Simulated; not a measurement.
# Ge2Te2Zr2, a composed functional: a self-consistent calculation at fixed positions

Program: an electronic-structure code (development build), plane waves with its own PAW datasets. The cell matches entry 1527645 of the Crystallography Open Database, at 1.008 times its volume per atom.

## Input

Lengths are in Å, energies in eV and positions fractional. Keys for the starting density, mixing and convergence are left out.

```yaml
crystal:
  lattice:
    - [3.87614559, 0.0, 0.0]
    - [0.0, 3.87614559, 0.0]
    - [0.0, 0.0, 8.62156646]
  atoms:
    - { symbol: Ge, position: [0.0, 0.0, 0.0] }
    - { symbol: Ge, position: [0.5, 0.5, 0.0] }
    - { symbol: Te, position: [0.0, 0.5, 0.628] }
    - { symbol: Te, position: [0.5, 0.0, 0.372] }
    - { symbol: Zr, position: [0.0, 0.5, 0.249] }
    - { symbol: Zr, position: [0.5, 0.0, 0.751] }
kpoints:
  mp_grid: { grid: [5, 5, 2], shift: [0.0, 0.0, 0.0] }
magnetization:
  spin_polarized: false
scf:
  occupations: { method: fermi_dirac }
  lower_state_search: "off"
hamiltonian:
  pseudopotentials: { kind: paw }
  xc: { exchange: b88, correlation: lda }
basis:
  ecutwfc: 420
```

## Result

- Free energy: -31291.8014 eV per cell, -5215.3002 eV per atom (its zero depends on the PAW datasets)
- Energy extrapolated to zero smearing: -31291.7637 eV per cell
- Valence electrons: 84
- k-points at the start of the run: 12
- Spin: not polarised

Electrons near each atom are the smooth valence density's integral over a sphere (radii in Å: Ge 1.40, Te 1.40, Zr 1.40). The spheres may overlap, only waves up to 11 Å⁻¹ are summed, and the values aren't ionic charges.

| Atom | Electrons |
|---|---|
| Ge 1 | 13.08 |
| Ge 2 | 13.08 |
| Te 3 | 14.37 |
| Te 4 | 14.37 |
| Zr 5 | 10.07 |
| Zr 6 | 10.07 |

Long-wave Fourier components of the smooth valence density, as its integral over the cell times exp(-iG·r), in electrons:

| h k l | d, Å | Re | Im |
|---|---|---|---|
| 0 0 1 | 8.622 | 6.11 | 0.00 |
| 0 0 2 | 4.311 | 5.58 | 0.00 |
| 0 1 1 | 3.535 | 0.00 | -1.41 |
| 0 1 -1 | 3.535 | 0.00 | 1.41 |
| 1 0 1 | 3.535 | 0.00 | 1.41 |
| 1 0 -1 | 3.535 | 0.00 | -1.41 |
| 0 1 2 | 2.882 | 0.00 | 18.5 |
| 0 1 -2 | 2.882 | 0.00 | -18.5 |
| 1 0 2 | 2.882 | 0.00 | -18.5 |
| 1 0 -2 | 2.882 | 0.00 | 18.5 |
| 0 0 3 | 2.874 | 32.1 | 0.00 |
| 1 1 0 | 2.741 | -9.52 | 0.00 |
| 1 -1 0 | 2.741 | -9.52 | 0.00 |
| 1 1 1 | 2.612 | 29.3 | 0.00 |

This state isn't known to be the ground state.
